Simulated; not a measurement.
# Sn2Zr2S2, PBE: a self-consistent calculation at fixed positions

Program: an electronic-structure code (development build), plane waves with its own PAW datasets. The cell is a known structure type with other elements put in, then strained and with its atoms displaced. It was generated, and needn't be a real material.

## Input

Lengths are in Å, energies in eV and positions fractional. Keys for the starting density, mixing and convergence are left out.

```yaml
crystal:
  lattice:
    - [3.663768, -0.015273, 0.02057]
    - [-0.015273, 3.671076, 0.040894]
    - [0.045933, 0.091318, 8.153227]
  atoms:
    - { symbol: Sn, position: [0.011217, 0.977217, 0.0095] }
    - { symbol: Sn, position: [0.514479, 0.48009, 0.011237] }
    - { symbol: Zr, position: [0.986632, 0.518696, 0.25665] }
    - { symbol: Zr, position: [0.495335, 0.00641, 0.744197] }
    - { symbol: S, position: [0.022431, 0.513094, 0.606744] }
    - { symbol: S, position: [0.484048, 0.000889, 0.38128] }
kpoints:
  mp_grid: { grid: [5, 5, 3], shift: [0.5, 0.5, 0.0] }
magnetization:
  spin_polarized: false
scf:
  occupations: { method: fermi_dirac, width: 0.0163 }
  lower_state_search: "off"
hamiltonian:
  pseudopotentials: { kind: paw }
  xc: pbe
basis:
  ecutwfc: 420
```

## Result

- Free energy: -22222.3967 eV per cell, -3703.7328 eV per atom (its zero depends on the PAW datasets)
- Energy extrapolated to zero smearing: -22222.3965 eV per cell
- Valence electrons: 64
- k-points at the start of the run: 38
- Spin: not polarised

Electrons near each atom are the smooth valence density's integral over a sphere (radii in Å: Sn 1.40, Zr 1.40, S 1.32). The spheres may overlap, only waves up to 11 Å⁻¹ are summed, and the values aren't ionic charges.

| Atom | Electrons |
|---|---|
| Sn 1 | 13.07 |
| Sn 2 | 13.06 |
| Zr 3 | 10.27 |
| Zr 4 | 10.07 |
| S 5 | 5.31 |
| S 6 | 5.33 |

Long-wave Fourier components of the smooth valence density, as its integral over the cell times exp(-iG·r), in electrons:

| h k l | d, Å | Re | Im |
|---|---|---|---|
| 0 0 1 | 8.151 | 16.6 | -1.98 |
| 0 0 2 | 4.076 | 5.56 | -2.47 |
| 0 1 0 | 3.670 | -0.01 | 1.01 |
| 1 0 0 | 3.663 | 0.02 | -0.25 |
| 0 1 1 | 3.375 | 1.05 | 9.35 |
| 1 0 1 | 3.356 | 0.71 | -8.45 |
| 1 0 -1 | 3.327 | -0.99 | 9.86 |
| 0 1 -1 | 3.319 | -0.73 | -9.29 |
| 0 1 2 | 2.758 | -0.18 | 3.67 |
| 1 0 2 | 2.740 | 0.26 | -3.72 |
| 0 0 3 | 2.717 | 17.9 | -2.62 |
| 1 0 -2 | 2.709 | 0.42 | 3.20 |
| 0 1 -2 | 2.697 | -0.46 | -3.95 |
| 1 -1 0 | 2.604 | 0.34 | -4.50 |

This state isn't known to be the ground state.
